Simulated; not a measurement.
# Co2Sb2S2, PBEsol +U: a self-consistent calculation at fixed positions

Program: an electronic-structure code (development build), plane waves with its own PAW datasets. The cell is strained, with displaced atoms. It was generated, and needn't be a real material.

## Input

Lengths are in Å, energies in eV and positions fractional. Keys for the starting density, mixing and convergence are left out.

```yaml
crystal:
  lattice:
    - [4.75038, -0.025186, 0.007723]
    - [-0.030246, 5.70441, 0.002626]
    - [0.005718, 0.001619, 3.485346]
  atoms:
    - { symbol: Co, position: [0.263214, 0.009737, 0.976447], spin: 3.0 }
    - { symbol: Co, position: [0.727593, 0.50929, 0.431441], spin: -3.0 }
    - { symbol: Sb, position: [0.04068, 0.369328, 0.983544], spin: 0.0 }
    - { symbol: Sb, position: [0.969174, 0.864968, 0.577994], spin: 0.0 }
    - { symbol: S, position: [0.424579, 0.618443, 0.015341], spin: 0.0 }
    - { symbol: S, position: [0.528727, 0.126885, 0.515412], spin: 0.0 }
kpoints:
  mp_grid: { grid: [4, 3, 5], shift: [0.5, 0.5, 0.5] }
magnetization:
  spin_polarized: true
scf:
  occupations: { method: fermi_dirac }
  lower_state_search: "off"
hamiltonian:
  pseudopotentials: { kind: paw }
  xc: pbesol
  hubbard:
    projectors: all-electron-ortho-atomic
    sites: [{ species: Co, l: d, u_eff: 6.47 }]
basis:
  ecutwfc: 420
```

## Result

- Free energy: -24764.4510 eV per cell, -4127.4085 eV per atom (its zero depends on the PAW datasets)
- Energy extrapolated to zero smearing: -24764.4223 eV per cell
- Valence electrons: 76
- k-points at the start of the run: 30
- Spin: collinear
- Total spin moment of the cell: about -0.7 μB

Electrons near each atom are the smooth valence density's integral over a sphere (radii in Å: Co 1.39, Sb 1.40, S 1.32). The spheres may overlap, only waves up to 11 Å⁻¹ are summed, and the values aren't ionic charges. The spin moments are the program's own, from other spheres that don't overlap.

| Atom | Electrons | Spin moment, μB |
|---|---|---|
| Co 1 | 17.74 | 0.63 |
| Co 2 | 17.32 | -1.34 |
| Sb 3 | 13.52 | 0.03 |
| Sb 4 | 13.47 | -0.01 |
| S 5 | 5.62 | 0.02 |
| S 6 | 5.51 | 0.01 |

Long-wave Fourier components of the smooth valence density, as its integral over the cell times exp(-iG·r), in electrons:

| h k l | d, Å | Re | Im |
|---|---|---|---|
| 0 1 0 | 5.704 | -0.40 | 0.00 |
| 1 0 0 | 4.750 | 11.5 | -2.02 |
| 1 -1 0 | 3.669 | 4.11 | -23.5 |
| 1 1 0 | 3.631 | -2.95 | -22.2 |
| 0 0 1 | 3.485 | 2.27 | 2.00 |
| 0 1 1 | 2.975 | 7.56 | -0.52 |
| 0 1 -1 | 2.973 | 10.8 | -19.8 |
| 0 2 0 | 2.852 | 23.1 | 9.13 |
| 1 0 1 | 2.814 | 7.89 | -22.9 |
| 1 0 -1 | 2.806 | -4.66 | -33.3 |
| 1 -1 1 | 2.530 | -10.2 | 13.6 |
| 1 -1 -1 | 2.525 | -7.78 | 10.9 |
| 1 1 1 | 2.518 | -15.2 | -12.3 |
| 1 1 -1 | 2.511 | -3.48 | -12.8 |

This state isn't known to be the ground state.
